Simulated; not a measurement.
# Sb6Zn8La2, a composed functional: a self-consistent calculation at fixed positions

Program: an electronic-structure code (development build), plane waves with its own PAW datasets. The cell is a known structure type with other elements put in, at an estimated volume, with no exact symmetry. It was generated, and needn't be a real material.

## Input

Lengths are in Å, energies in eV and positions fractional. Keys for the starting density, mixing and convergence are left out.

```yaml
crystal:
  lattice:
    - [4.42613254, 0.09886228, -0.02003101]
    - [2.29867816, 3.86190112, -0.00754444]
    - [-0.10573862, 0.01506421, 23.57188677]
  atoms:
    - { symbol: Sb, position: [0.666777, 0.695156, 0.748023] }
    - { symbol: Sb, position: [0.340638, 0.366012, 0.25843] }
    - { symbol: Sb, position: [0.676277, 0.638797, 0.087199] }
    - { symbol: Sb, position: [0.367571, 0.312384, 0.588555] }
    - { symbol: Sb, position: [0.667024, 0.681587, 0.415585] }
    - { symbol: Sb, position: [0.328059, 0.324941, 0.914115] }
    - { symbol: Zn, position: [0.673885, 0.684561, 0.612072] }
    - { symbol: Zn, position: [0.342671, 0.3385, 0.10578] }
    - { symbol: Zn, position: [0.665385, 0.690502, 0.883072] }
    - { symbol: Zn, position: [0.345598, 0.363289, 0.391378] }
    - { symbol: Zn, position: [0.687009, 0.672802, 0.199675] }
    - { symbol: Zn, position: [0.303548, 0.332541, 0.687581] }
    - { symbol: Zn, position: [0.665188, 0.652402, 0.303147] }
    - { symbol: Zn, position: [0.376938, 0.341239, 0.802849] }
    - { symbol: La, position: [0.994054, 0.03177, 0.996432] }
    - { symbol: La, position: [0.019663, 0.004273, 0.497185] }
kpoints:
  mp_grid: { grid: [5, 5, 1], shift: [0.0, 0.5, 0.0] }
magnetization:
  spin_polarized: false
scf:
  occupations: { method: fermi_dirac, width: 0.091 }
  lower_state_search: "off"
hamiltonian:
  pseudopotentials: { kind: paw }
  xc: { exchange: { b88: 0.53, pbe: 0.47 }, correlation: pbe }
basis:
  ecutwfc: 420
```

## Result

- Free energy: -78091.9044 eV per cell, -4880.7440 eV per atom (its zero depends on the PAW datasets)
- Energy extrapolated to zero smearing: -78091.8139 eV per cell
- Valence electrons: 208
- k-points at the start of the run: 13
- Spin: not polarised

Electrons near each atom are the smooth valence density's integral over a sphere (radii in Å: Sb 1.40, Zn 1.40, La 1.40). The spheres may overlap, only waves up to 11 Å⁻¹ are summed, and the values aren't ionic charges.

| Atom | Electrons |
|---|---|
| Sb 1 | 13.11 |
| Sb 2 | 13.12 |
| Sb 3 | 13.34 |
| Sb 4 | 13.41 |
| Sb 5 | 13.37 |
| Sb 6 | 13.34 |
| Zn 7 | 11.29 |
| Zn 8 | 11.28 |
| Zn 9 | 11.23 |
| Zn 10 | 11.26 |
| Zn 11 | 11.16 |
| Zn 12 | 11.31 |
| Zn 13 | 11.31 |
| Zn 14 | 11.16 |
| La 15 | 8.27 |
| La 16 | 8.25 |

Long-wave Fourier components of the smooth valence density, as its integral over the cell times exp(-iG·r), in electrons:

| h k l | d, Å | Re | Im |
|---|---|---|---|
| 0 0 1 | 23.571 | -1.95 | 0.83 |
| 0 0 2 | 11.786 | -9.37 | 1.00 |
| 0 0 3 | 7.857 | 3.60 | 0.54 |
| 0 0 4 | 5.893 | -19.1 | -1.60 |
| 0 0 5 | 4.714 | -2.62 | -8.42 |
| 0 0 6 | 3.929 | -53.5 | 6.45 |
| 1 1 0 | 3.902 | -56.1 | 3.71 |
| 1 1 -1 | 3.854 | 11.0 | 4.62 |
| 1 1 1 | 3.845 | -9.64 | -7.56 |
| 0 1 0 | 3.810 | -57.5 | 1.52 |
| 0 1 1 | 3.762 | 9.93 | 4.89 |
| 0 1 -1 | 3.760 | -11.3 | -9.04 |
| 1 0 0 | 3.753 | -59.5 | 3.42 |
| 1 1 -2 | 3.712 | 22.7 | -5.09 |

This state isn't known to be the ground state.
